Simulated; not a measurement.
# I6Ir2, r2SCAN with spin-orbit coupling: a self-consistent calculation at fixed positions

Program: an electronic-structure code (development build), plane waves with its own PAW datasets. The cell is a known structure type with other elements put in, at an estimated volume. It was generated, and needn't be a real material.

## Input

Lengths are in Å, energies in eV and positions fractional. Keys for the starting density, mixing and convergence are left out.

```yaml
crystal:
  lattice:
    - [6.976447, 0.0, 0.0]
    - [3.488223, -6.079475, 0.0]
    - [2.250945, 0.0, -6.650115]
  atoms:
    - { symbol: I, position: [0.419, 0.656, 0.228] }
    - { symbol: I, position: [0.925, 0.656, 0.772] }
    - { symbol: I, position: [0.581, 0.344, 0.772] }
    - { symbol: I, position: [0.075, 0.344, 0.228] }
    - { symbol: Ir, position: [0.167, 0.666, 0.0] }
    - { symbol: Ir, position: [0.833, 0.334, 0.0] }
    - { symbol: I, position: [0.233, 0.0, 0.774] }
    - { symbol: I, position: [0.767, 0.0, 0.226] }
kpoints:
  mp_grid: { grid: [3, 3, 3], shift: [0.0, 0.5, 0.5] }
magnetization:
  noncollinear: true
  spin_orbit: true
scf:
  occupations: { method: fermi_dirac, width: 0.0701 }
hamiltonian:
  pseudopotentials: { kind: paw_fr }
  xc: r2scan
basis:
  ecutwfc: 500
```

## Result

- Free energy: -68945.3007 eV per cell, -8618.1626 eV per atom (its zero depends on the PAW datasets)
- Energy extrapolated to zero smearing: -68945.3006 eV per cell
- Valence electrons: 136
- k-points at the start of the run: 10
- Spin: spinor wavefunctions, with every site's spin moment under 0.01 μB

Electrons near each atom are the smooth valence density's integral over a sphere (radii in Å: I 1.40, Ir 1.40). The spheres may overlap, only waves up to 11 Å⁻¹ are summed, and the values aren't ionic charges.

| Atom | Electrons |
|---|---|
| I 1 | 15.08 |
| I 2 | 15.08 |
| I 3 | 15.08 |
| I 4 | 15.08 |
| Ir 5 | 15.81 |
| Ir 6 | 15.81 |
| I 7 | 15.06 |
| I 8 | 15.06 |

Long-wave Fourier components of the smooth valence density, as its integral over the cell times exp(-iG·r), in electrons:

| h k l | d, Å | Re | Im |
|---|---|---|---|
| 0 0 1 | 6.650 | 42.9 | 0.00 |
| 0 1 0 | 6.080 | -18.1 | 0.00 |
| 1 0 0 | 5.806 | 18.0 | 0.00 |
| 1 1 0 | 5.806 | 18.0 | 0.00 |
| 1 0 1 | 5.151 | 15.7 | 0.00 |
| 1 1 1 | 5.151 | 15.7 | 0.00 |
| 0 1 1 | 4.487 | -13.2 | 0.00 |
| 0 1 -1 | 4.487 | -13.2 | 0.00 |
| 1 0 -1 | 3.867 | 11.2 | 0.00 |
| 1 1 -1 | 3.867 | 11.2 | 0.00 |
| 1 -1 0 | 3.455 | -20.9 | 0.00 |
| 1 2 0 | 3.455 | -20.9 | 0.00 |
| 2 1 1 | 3.429 | 15.9 | 0.00 |
| 0 0 2 | 3.325 | -41.1 | 0.00 |

This state isn't known to be the ground state.
